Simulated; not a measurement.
# Ge2Os2Ti, a composed functional: a self-consistent calculation at fixed positions

Program: an electronic-structure code (development build), plane waves with its own PAW datasets. The cell is a known structure type with other elements put in, then strained and with its atoms displaced. It was generated, and needn't be a real material.

## Input

Lengths are in Å, energies in eV and positions fractional. Keys for the starting density, mixing and convergence are left out.

```yaml
crystal:
  lattice:
    - [0.012651, 4.038506, 0.047695]
    - [4.071445, 0.012651, -0.105931]
    - [2.166644, 1.96948, -4.943775]
  atoms:
    - { symbol: Ge, position: [0.384225, 0.345219, 0.228361] }
    - { symbol: Ge, position: [0.570488, 0.624479, 0.771416] }
    - { symbol: Os, position: [0.71695, 0.26385, 0.514349] }
    - { symbol: Os, position: [0.267863, 0.731573, 0.516748] }
    - { symbol: Ti, position: [0.998943, 0.999635, 0.995734] }
kpoints:
  mp_grid: { grid: [3, 3, 2], shift: [0, 0, 0] }
magnetization:
  spin_polarized: false
scf:
  occupations: { method: fermi_dirac }
hamiltonian:
  pseudopotentials: { kind: paw }
  xc:
    exchange: pbe
    correlation: pbe
    exx: { coeff: 0.108, omega: 0.205 }
basis:
  ecutwfc: 420
```

## Result

The hybrid ran on the mesh above. Its free energy and density were then corrected to a 5×5×4 mesh, by adding the change that a PBE run showed between the two meshes.

- Free energy: -33858.4602 eV per cell, -6771.6920 eV per atom (its zero depends on the PAW datasets)
- Valence electrons: 72
- k-points at the start of the run: 10
- Spin: not polarised

Electrons near each atom are the smooth valence density's integral over a sphere (radii in Å: Ge 1.40, Os 1.40, Ti 1.40). The spheres may overlap, only waves up to 11 Å⁻¹ are summed, and the values aren't ionic charges.

| Atom | Electrons |
|---|---|
| Ge 1 | 13.70 |
| Ge 2 | 14.14 |
| Os 3 | 15.11 |
| Os 4 | 15.31 |
| Ti 5 | 10.52 |

Long-wave Fourier components of the smooth valence density, as its integral over the cell times exp(-iG·r), in electrons:

| h k l | d, Å | Re | Im |
|---|---|---|---|
| 0 0 1 | 4.909 | -12.8 | 2.79 |
| 0 1 1 | 3.828 | -7.84 | -1.70 |
| 1 0 0 | 3.765 | -13.0 | -2.69 |
| 1 0 1 | 3.704 | -2.01 | -1.92 |
| 0 1 0 | 3.691 | -7.56 | -1.31 |
| 1 1 1 | 2.876 | 7.91 | 5.38 |
| 1 -1 0 | 2.855 | 8.21 | 0.33 |
| 0 1 2 | 2.616 | 12.3 | 1.34 |
| 1 0 -1 | 2.572 | 16.1 | 1.30 |
| 1 -1 -1 | 2.527 | 27.7 | 2.06 |
| 1 0 2 | 2.514 | 14.8 | 2.40 |
| 1 1 2 | 2.503 | 23.3 | -0.93 |
| 0 1 -1 | 2.488 | 19.2 | 1.10 |
| 1 1 0 | 2.460 | 22.0 | 1.34 |

This state isn't known to be the ground state.
